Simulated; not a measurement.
# GaRe3N, PBE: a self-consistent calculation at fixed positions

Program: an electronic-structure code (development build), plane waves with its own PAW datasets. The cell is a known structure type with other elements put in, then strained and with its atoms displaced. It was generated, and needn't be a real material.

## Input

Lengths are in Å, energies in eV and positions fractional. Keys for the starting density, mixing and convergence are left out.

```yaml
crystal:
  lattice:
    - [4.077496, 0.100233, 0.002743]
    - [0.100233, 4.028457, 0.022602]
    - [0.002743, 0.022602, 3.92963]
  atoms:
    - { symbol: Ga, position: [0.015419, 0.012853, 0.987212] }
    - { symbol: Re, position: [0.021427, 0.513276, 0.529359] }
    - { symbol: Re, position: [0.496486, 0.007536, 0.50799] }
    - { symbol: Re, position: [0.52608, 0.468731, 0.967597] }
    - { symbol: "N", position: [0.513777, 0.500419, 0.532062] }
kpoints:
  mp_grid: { grid: [5, 5, 5], shift: [0.0, 0.5, 0.0] }
magnetization:
  spin_polarized: false
scf:
  occupations: { method: fermi_dirac }
  lower_state_search: "off"
hamiltonian:
  pseudopotentials: { kind: paw }
  xc: pbe
basis:
  ecutwfc: 420
```

## Result

- Free energy: -36768.0497 eV per cell, -7353.6099 eV per atom (its zero depends on the PAW datasets)
- Energy extrapolated to zero smearing: -36767.9806 eV per cell
- Valence electrons: 63
- k-points at the start of the run: 63
- Spin: not polarised

Electrons near each atom are the smooth valence density's integral over a sphere (radii in Å: Ga 1.40, Re 1.40, N 1.02). The spheres may overlap, only waves up to 11 Å⁻¹ are summed, and the values aren't ionic charges.

| Atom | Electrons |
|---|---|
| Ga 1 | 12.33 |
| Re 2 | 14.10 |
| Re 3 | 14.13 |
| Re 4 | 14.60 |
| N 5 | 5.74 |

Long-wave Fourier components of the smooth valence density, as its integral over the cell times exp(-iG·r), in electrons:

| h k l | d, Å | Re | Im |
|---|---|---|---|
| 1 0 0 | 4.074 | -4.05 | -0.62 |
| 0 1 0 | 4.025 | -3.82 | -2.54 |
| 0 0 1 | 3.929 | -3.86 | 6.22 |
| 1 1 0 | 2.937 | 4.12 | 0.38 |
| 1 0 1 | 2.829 | 4.40 | 0.86 |
| 0 1 1 | 2.828 | 4.44 | -5.04 |
| 1 0 -1 | 2.827 | 4.50 | 1.86 |
| 0 1 -1 | 2.796 | 3.95 | 0.07 |
| 1 -1 0 | 2.795 | 3.67 | -3.28 |
| 1 1 1 | 2.362 | 22.7 | -1.37 |
| 1 1 -1 | 2.342 | 22.7 | -3.38 |
| 1 -1 -1 | 2.285 | 21.2 | -2.68 |
| 1 -1 1 | 2.270 | 21.9 | -0.86 |
| 2 0 0 | 2.037 | 22.8 | -4.32 |

This state isn't known to be the ground state.
